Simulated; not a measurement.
# LuMn6Ge6, r2SCAN +U: a self-consistent calculation at fixed positions

Program: an electronic-structure code (development build), plane waves with its own PAW datasets. The cell is a slab in vacuum. It was generated, and needn't be a real material.

## Input

Lengths are in Å, energies in eV and positions fractional. Keys for the starting density, mixing and convergence are left out.

```yaml
crystal:
  lattice:
    - [7.910132, 0.0, 0.0]
    - [0.026885, 5.047445, 0.0]
    - [0.0, 0.0, 19.97210862]
  atoms:
    - { symbol: Lu, position: [0.989204, 0.908082, 0.42915508] }
    - { symbol: Mn, position: [0.24937, 0.434825, 0.42946696] }
    - { symbol: Mn, position: [0.245748, 0.176105, 0.54044226] }
    - { symbol: Mn, position: [0.245807, 0.672286, 0.53946998] }
    - { symbol: Mn, position: [0.744357, 0.667598, 0.53509918] }
    - { symbol: Mn, position: [0.747562, 0.186199, 0.54212357] }
    - { symbol: Mn, position: [0.747803, 0.42479, 0.43010343] }
    - { symbol: Ge, position: [0.489509, 0.923076, 0.57440648] }
    - { symbol: Ge, position: [0.50733, 0.429396, 0.50171833] }
    - { symbol: Ge, position: [0.990394, 0.919138, 0.57336464] }
    - { symbol: Ge, position: [0.999063, 0.419565, 0.50117086] }
    - { symbol: Ge, position: [0.341072, 0.919191, 0.42559352] }
    - { symbol: Ge, position: [0.654837, 0.90935, 0.42955222] }
kpoints:
  mp_grid: { grid: [3, 4, 1], shift: [0.5, 0.0, 0.0] }
magnetization:
  spin_polarized: false
scf:
  occupations: { method: fermi_dirac }
  lower_state_search: "off"
hamiltonian:
  pseudopotentials: { kind: paw }
  xc: r2scan
  hubbard:
    projectors: all-electron-ortho-atomic
    sites: [{ species: Mn, l: d, u_eff: 4.97 }]
efield:
  axis: 3
  dipole_correction: true
basis:
  ecutwfc: 500
```

## Result

- Free energy: -63949.6012 eV per cell, -4919.2001 eV per atom (its zero depends on the PAW datasets)
- Energy extrapolated to zero smearing: -63949.5153 eV per cell
- Valence electrons: 199
- k-points at the start of the run: 7
- Spin: not polarised

Electrons near each atom are the smooth valence density's integral over a sphere (radii in Å: Lu 1.40, Mn 1.40, Ge 1.40). The spheres may overlap, only waves up to 11 Å⁻¹ are summed, and the values aren't ionic charges.

| Atom | Electrons |
|---|---|
| Lu 1 | 22.91 |
| Mn 2 | 14.52 |
| Mn 3 | 14.77 |
| Mn 4 | 14.83 |
| Mn 5 | 14.99 |
| Mn 6 | 14.82 |
| Mn 7 | 14.62 |
| Ge 8 | 13.03 |
| Ge 9 | 13.34 |
| Ge 10 | 13.11 |
| Ge 11 | 13.44 |
| Ge 12 | 13.05 |
| Ge 13 | 13.15 |

Eigenvalues of the Hubbard occupation matrices (for one spin):

- Mn 2 3d: 0.07 0.11 0.90 0.91 0.93
- Mn 3 3d: 0.07 0.21 0.83 0.91 0.92
- Mn 4 3d: 0.09 0.22 0.82 0.91 0.92
- Mn 5 3d: 0.10 0.23 0.82 0.89 0.91
- Mn 6 3d: 0.07 0.22 0.84 0.90 0.92
- Mn 7 3d: 0.07 0.13 0.90 0.90 0.92

Long-wave Fourier components of the smooth valence density, as its integral over the cell times exp(-iG·r), in electrons:

| h k l | d, Å | Re | Im |
|---|---|---|---|
| 0 0 1 | 19.972 | -184 | -8.31 |
| 0 0 2 | 9.986 | 144 | 12.7 |
| 1 0 0 | 7.910 | 8.69 | 1.99 |
| 1 0 1 | 7.354 | -7.35 | -5.59 |
| 1 0 -1 | 7.354 | -8.43 | 1.49 |
| 0 0 3 | 6.657 | -88.2 | -10.9 |
| 1 0 2 | 6.200 | 4.60 | 8.50 |
| 1 0 -2 | 6.200 | 6.80 | -4.13 |
| 1 0 3 | 5.093 | -0.99 | -10.0 |
| 1 0 -3 | 5.093 | -4.27 | 5.50 |
| 0 1 0 | 5.047 | 13.3 | 12.6 |
| 0 0 4 | 4.993 | 30.8 | 2.57 |
| 0 1 1 | 4.894 | -7.81 | -7.68 |
| 0 1 -1 | 4.894 | -10.8 | -12.5 |

This state isn't known to be the ground state.
